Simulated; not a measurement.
# P2ONi2, PBE with spin-orbit coupling: a self-consistent calculation at fixed positions

Program: an electronic-structure code (development build), plane waves with its own PAW datasets. The cell is a known structure type with other elements put in, then strained and with its atoms displaced. It was generated, and needn't be a real material.

## Input

Lengths are in Å, energies in eV and positions fractional. Keys for the starting density, mixing and convergence are left out.

```yaml
crystal:
  lattice:
    - [-0.041011, 3.512766, -0.014782]
    - [3.527063, -0.041011, -0.010404]
    - [1.755531, 1.753645, -4.252909]
  atoms:
    - { symbol: P, position: [0.325368, 0.365751, 0.258504] }
    - { symbol: P, position: [0.604183, 0.623968, 0.7459] }
    - { symbol: O, position: [0.007946, 0.977963, 0.023844] }
    - { symbol: Ni, position: [0.716999, 0.244343, 0.513058], spin: 2, spin_axis: [0.35654, 0.35615, -0.86373] }
    - { symbol: Ni, position: [0.259679, 0.681259, 0.514607], spin: 2, spin_axis: [0.35654, 0.35615, -0.86373] }
kpoints:
  mp_grid: { grid: [6, 6, 4], shift: [0.5, 0.5, 0.5] }
magnetization:
  noncollinear: true
  spin_orbit: true
scf:
  occupations: { method: fermi_dirac, width: 0.0329 }
hamiltonian:
  pseudopotentials: { kind: paw_fr }
  xc: pbe
basis:
  ecutwfc: 420
```

## Result

- Free energy: -13753.7862 eV per cell, -2750.7572 eV per atom (its zero depends on the PAW datasets)
- Energy extrapolated to zero smearing: -13753.7802 eV per cell
- Valence electrons: 52
- k-points at the start of the run: 144
- Spin: spinor wavefunctions, with every site's spin moment under 0.01 μB

Electrons near each atom are the smooth valence density's integral over a sphere (radii in Å: P 1.39, O 0.95, Ni 1.38). The spheres may overlap, only waves up to 11 Å⁻¹ are summed, and the values aren't ionic charges.

| Atom | Electrons |
|---|---|
| P 1 | 5.91 |
| P 2 | 6.20 |
| O 3 | 5.38 |
| Ni 4 | 19.12 |
| Ni 5 | 19.14 |

Long-wave Fourier components of the smooth valence density, as its integral over the cell times exp(-iG·r), in electrons:

| h k l | d, Å | Re | Im |
|---|---|---|---|
| 0 0 1 | 4.240 | -25.9 | 1.95 |
| 0 1 1 | 3.263 | 7.21 | 0.69 |
| 1 0 1 | 3.255 | 5.53 | -1.58 |
| 0 1 0 | 3.249 | -3.63 | -0.73 |
| 1 0 0 | 3.235 | -1.66 | -1.04 |
| 1 -1 0 | 2.518 | -17.1 | 3.50 |
| 1 1 1 | 2.460 | -18.0 | -5.04 |
| 0 1 2 | 2.212 | 0.12 | -0.83 |
| 1 0 2 | 2.211 | 0.91 | -0.63 |
| 0 1 -1 | 2.199 | 8.60 | 2.44 |
| 1 0 -1 | 2.193 | 7.21 | 1.08 |
| 1 -1 1 | 2.167 | 23.5 | -6.30 |
| 1 -1 -1 | 2.163 | 24.1 | -1.78 |
| 1 1 2 | 2.137 | 25.0 | 2.23 |

This state isn't known to be the ground state.
